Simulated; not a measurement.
# I4Sn, PBE: a self-consistent calculation at fixed positions

Program: an electronic-structure code (development build), plane waves with its own PAW datasets. The cell is a crystal's, with a point defect. It was generated, and needn't be a real material.

## Input

Lengths are in Å, energies in eV and positions fractional. Keys for the starting density, mixing and convergence are left out.

```yaml
crystal:
  lattice:
    - [5.946404, 0.091272, 0.005937]
    - [0.091272, 6.222416, -0.044082]
    - [0.005937, -0.044082, 6.178948]
  atoms:
    - { symbol: I, position: [0.025774, 0.015375, 0.018487] }
    - { symbol: I, position: [0.271587, 0.23544, 0.254504] }
    - { symbol: Sn, position: [0.711953, 0.755877, 0.250457] }
    - { symbol: I, position: [0.234087, 0.709988, 0.755688] }
    - { symbol: I, position: [0.737858, 0.20127, 0.728608] }
kpoints:
  mp_grid: { grid: [3, 3, 3], shift: [0.5, 0.5, 0.0] }
magnetization:
  spin_polarized: true
scf:
  occupations: { method: methfessel_paxton, width: 0.1526 }
hamiltonian:
  pseudopotentials: { kind: paw }
  xc: pbe
basis:
  ecutwfc: 420
```

## Result

- Free energy: -36071.8352 eV per cell, -7214.3670 eV per atom (its zero depends on the PAW datasets)
- Energy extrapolated to zero smearing: -36071.8344 eV per cell
- Valence electrons: 82
- k-points at the start of the run: 14
- Spin: collinear, with every site's spin moment under 0.01 μB

Electrons near each atom are the smooth valence density's integral over a sphere (radii in Å: I 1.40, Sn 1.40). The spheres may overlap, only waves up to 11 Å⁻¹ are summed, and the values aren't ionic charges.

| Atom | Electrons |
|---|---|
| I 1 | 15.23 |
| I 2 | 15.16 |
| Sn 3 | 11.93 |
| I 4 | 15.09 |
| I 5 | 15.09 |

Long-wave Fourier components of the smooth valence density, as its integral over the cell times exp(-iG·r), in electrons:

| h k l | d, Å | Re | Im |
|---|---|---|---|
| 0 1 0 | 6.220 | 17.1 | -4.08 |
| 0 0 1 | 6.178 | 12.5 | 1.28 |
| 1 0 0 | 5.944 | 9.84 | -5.43 |
| 0 1 -1 | 4.415 | 15.0 | 3.69 |
| 1 1 0 | 4.363 | 13.6 | 4.60 |
| 0 1 1 | 4.352 | 8.88 | -1.22 |
| 1 0 1 | 4.289 | 9.69 | -0.90 |
| 1 0 -1 | 4.279 | 15.5 | -6.83 |
| 1 -1 0 | 4.234 | 9.56 | 3.96 |
| 1 1 -1 | 3.578 | 20.2 | -43.9 |
| 1 1 1 | 3.550 | 0.41 | 37.3 |
| 1 -1 1 | 3.511 | 7.47 | -44.5 |
| 1 -1 -1 | 3.474 | 16.3 | 42.2 |
| 0 2 0 | 3.110 | -26.0 | -14.3 |

This state isn't known to be the ground state.
